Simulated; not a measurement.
# Ga3Mg3La3, PBE: a self-consistent calculation at fixed positions

Program: an electronic-structure code (development build), plane waves with its own PAW datasets. The cell is strained, with displaced atoms. It was generated, and needn't be a real material.

## Input

Lengths are in Å, energies in eV and positions fractional. Keys for the starting density, mixing and convergence are left out.

```yaml
crystal:
  lattice:
    - [7.766915, 0.164442, -0.036464]
    - [-3.741046, 6.746975, -0.013728]
    - [-0.022045, -0.022311, 4.541044]
  atoms:
    - { symbol: Ga, position: [0.327072, 0.676192, 0.467556] }
    - { symbol: Ga, position: [0.664436, 0.321006, 0.4829] }
    - { symbol: Ga, position: [0.010995, 0.018673, 0.962182] }
    - { symbol: Mg, position: [0.229534, 0.011077, 0.485659] }
    - { symbol: Mg, position: [0.733799, 0.731753, 0.477191] }
    - { symbol: Mg, position: [0.004232, 0.22286, 0.530661] }
    - { symbol: La, position: [0.556305, 0.980131, 0.969995] }
    - { symbol: La, position: [0.418094, 0.429283, 0.003734] }
    - { symbol: La, position: [0.995338, 0.572127, 0.990172] }
kpoints:
  mp_grid: { grid: [3, 3, 4], shift: [0.0, 0.0, 0.5] }
magnetization:
  spin_polarized: false
scf:
  occupations: { method: cold, width: 0.0622 }
  lower_state_search: "off"
hamiltonian:
  pseudopotentials: { kind: paw }
  xc: pbe
basis:
  ecutwfc: 420
```

## Result

- Free energy: -35874.6001 eV per cell, -3986.0667 eV per atom (its zero depends on the PAW datasets)
- Energy extrapolated to zero smearing: -35874.5992 eV per cell
- Valence electrons: 102
- k-points at the start of the run: 18
- Spin: not polarised

Electrons near each atom are the smooth valence density's integral over a sphere (radii in Å: Ga 1.40, Mg 1.40, La 1.40). The spheres may overlap, only waves up to 11 Å⁻¹ are summed, and the values aren't ionic charges.

| Atom | Electrons |
|---|---|
| Ga 1 | 12.01 |
| Ga 2 | 11.94 |
| Ga 3 | 11.98 |
| Mg 4 | 8.91 |
| Mg 5 | 8.89 |
| Mg 6 | 8.97 |
| La 7 | 8.18 |
| La 8 | 8.20 |
| La 9 | 8.17 |

Long-wave Fourier components of the smooth valence density, as its integral over the cell times exp(-iG·r), in electrons:

| h k l | d, Å | Re | Im |
|---|---|---|---|
| 1 0 0 | 6.872 | 2.46 | -2.41 |
| 0 1 0 | 6.824 | 3.85 | -0.92 |
| 1 -1 0 | 6.628 | 4.25 | 0.80 |
| 0 0 1 | 4.541 | -15.6 | 0.36 |
| 1 1 0 | 3.999 | 17.4 | -10.1 |
| 2 -1 0 | 3.881 | 18.7 | 3.50 |
| 1 -2 0 | 3.855 | 17.8 | -0.78 |
| 1 0 -1 | 3.811 | 8.20 | -5.96 |
| 0 1 -1 | 3.797 | 2.60 | -4.15 |
| 1 0 1 | 3.766 | 6.78 | 3.95 |
| 0 1 1 | 3.764 | 9.33 | 4.53 |
| 1 -1 -1 | 3.752 | 8.25 | -0.56 |
| 1 -1 1 | 3.740 | 4.60 | 3.25 |
| 2 0 0 | 3.436 | 3.39 | -4.43 |

This state isn't known to be the ground state.
